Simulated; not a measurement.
# Mn16Au8, a composed functional: a self-consistent calculation at fixed positions

Program: an electronic-structure code (development build), plane waves with its own PAW datasets. The cell is a crystal's, with a point defect. It was generated, and needn't be a real material.

## Input

Lengths are in Å, energies in eV and positions fractional. Keys for the starting density, mixing and convergence are left out.

```yaml
crystal:
  lattice:
    - [1.57125, 1.773812, 4.415703]
    - [9.90785, -6.976652, -0.233435]
    - [1.613187, 5.02557, -4.316736]
  atoms:
    - { symbol: Mn, position: [0.690227, 0.209017, 0.053061] }
    - { symbol: Mn, position: [0.941114, 0.47295, 0.28834] }
    - { symbol: Mn, position: [0.208314, 0.693233, 0.524497] }
    - { symbol: Mn, position: [0.478898, 0.968425, 0.787226] }
    - { symbol: Mn, position: [0.056817, 0.078682, 0.428857] }
    - { symbol: Mn, position: [0.316788, 0.33559, 0.683876] }
    - { symbol: Mn, position: [0.558259, 0.565762, 0.904924] }
    - { symbol: Mn, position: [0.854627, 0.830583, 0.184018] }
    - { symbol: Mn, position: [0.17961, 0.1586, 0.811894] }
    - { symbol: Mn, position: [0.418596, 0.414289, 0.09531] }
    - { symbol: Mn, position: [0.657712, 0.664607, 0.3488] }
    - { symbol: Au, position: [0.933472, 0.932221, 0.610733] }
    - { symbol: Mn, position: [0.514581, 0.038963, 0.192173] }
    - { symbol: Mn, position: [0.788061, 0.291277, 0.45236] }
    - { symbol: Mn, position: [0.050278, 0.531885, 0.715556] }
    - { symbol: Mn, position: [0.288189, 0.788088, 0.953503] }
    - { symbol: Au, position: [0.979589, 0.999012, 0.984882] }
    - { symbol: Au, position: [0.253325, 0.24631, 0.238432] }
    - { symbol: Au, position: [0.491013, 0.496979, 0.518307] }
    - { symbol: Au, position: [0.762591, 0.765726, 0.765303] }
    - { symbol: Au, position: [0.621245, 0.115807, 0.634695] }
    - { symbol: Au, position: [0.852297, 0.372411, 0.875712] }
    - { symbol: Mn, position: [0.115844, 0.628973, 0.128784] }
    - { symbol: Au, position: [0.403377, 0.877084, 0.374773] }
kpoints:
  mp_grid: { grid: [4, 2, 3], shift: [0.0, 0.5, 0.0] }
magnetization:
  spin_polarized: false
scf:
  occupations: { method: fermi_dirac }
  lower_state_search: "off"
hamiltonian:
  pseudopotentials: { kind: paw }
  xc: { exchange: r2scan, correlation: pbe }
basis:
  ecutwfc: 500
```

## Result

- Free energy: -167714.9462 eV per cell, -6988.1228 eV per atom (its zero depends on the PAW datasets)
- Energy extrapolated to zero smearing: -167714.1586 eV per cell
- Valence electrons: 392
- k-points at the start of the run: 12
- Spin: not polarised

Electrons near each atom are the smooth valence density's integral over a sphere (radii in Å: Mn 1.40, Au 1.40). The spheres may overlap, only waves up to 11 Å⁻¹ are summed, and the values aren't ionic charges.

| Atom | Electrons |
|---|---|
| Mn 1 | 14.23 |
| Mn 2 | 14.18 |
| Mn 3 | 14.16 |
| Mn 4 | 14.44 |
| Mn 5 | 14.24 |
| Mn 6 | 14.21 |
| Mn 7 | 14.23 |
| Mn 8 | 14.13 |
| Mn 9 | 14.29 |
| Mn 10 | 14.21 |
| Mn 11 | 14.16 |
| Au 12 | 18.11 |
| Mn 13 | 14.18 |
| Mn 14 | 14.13 |
| Mn 15 | 14.21 |
| Mn 16 | 14.11 |
| Au 17 | 18.03 |
| Au 18 | 17.86 |
| Au 19 | 17.94 |
| Au 20 | 17.89 |
| Au 21 | 17.99 |
| Au 22 | 17.90 |
| Mn 23 | 14.18 |
| Au 24 | 17.90 |

Long-wave Fourier components of the smooth valence density, as its integral over the cell times exp(-iG·r), in electrons:

| h k l | d, Å | Re | Im |
|---|---|---|---|
| 0 1 0 | 11.825 | 8.12 | -3.38 |
| 0 0 1 | 6.490 | -3.06 | 10.8 |
| 0 1 -1 | 6.292 | -1.75 | -10.0 |
| 0 2 0 | 5.913 | 13.7 | 4.44 |
| 0 1 1 | 5.232 | 2.01 | 0.82 |
| 0 2 -1 | 4.934 | -2.81 | -7.00 |
| 1 0 0 | 4.885 | -2.95 | 4.31 |
| 1 -1 0 | 4.537 | 5.69 | -0.23 |
| 1 1 0 | 4.493 | 4.22 | 10.1 |
| 1 0 -1 | 4.396 | 12.3 | -2.98 |
| 1 1 -1 | 4.314 | 4.97 | 0.36 |
| 0 2 1 | 3.965 | -7.36 | 18.3 |
| 1 -1 -1 | 3.951 | 4.93 | -16.1 |
| 0 3 0 | 3.942 | -0.27 | -2.38 |

This state isn't known to be the ground state.
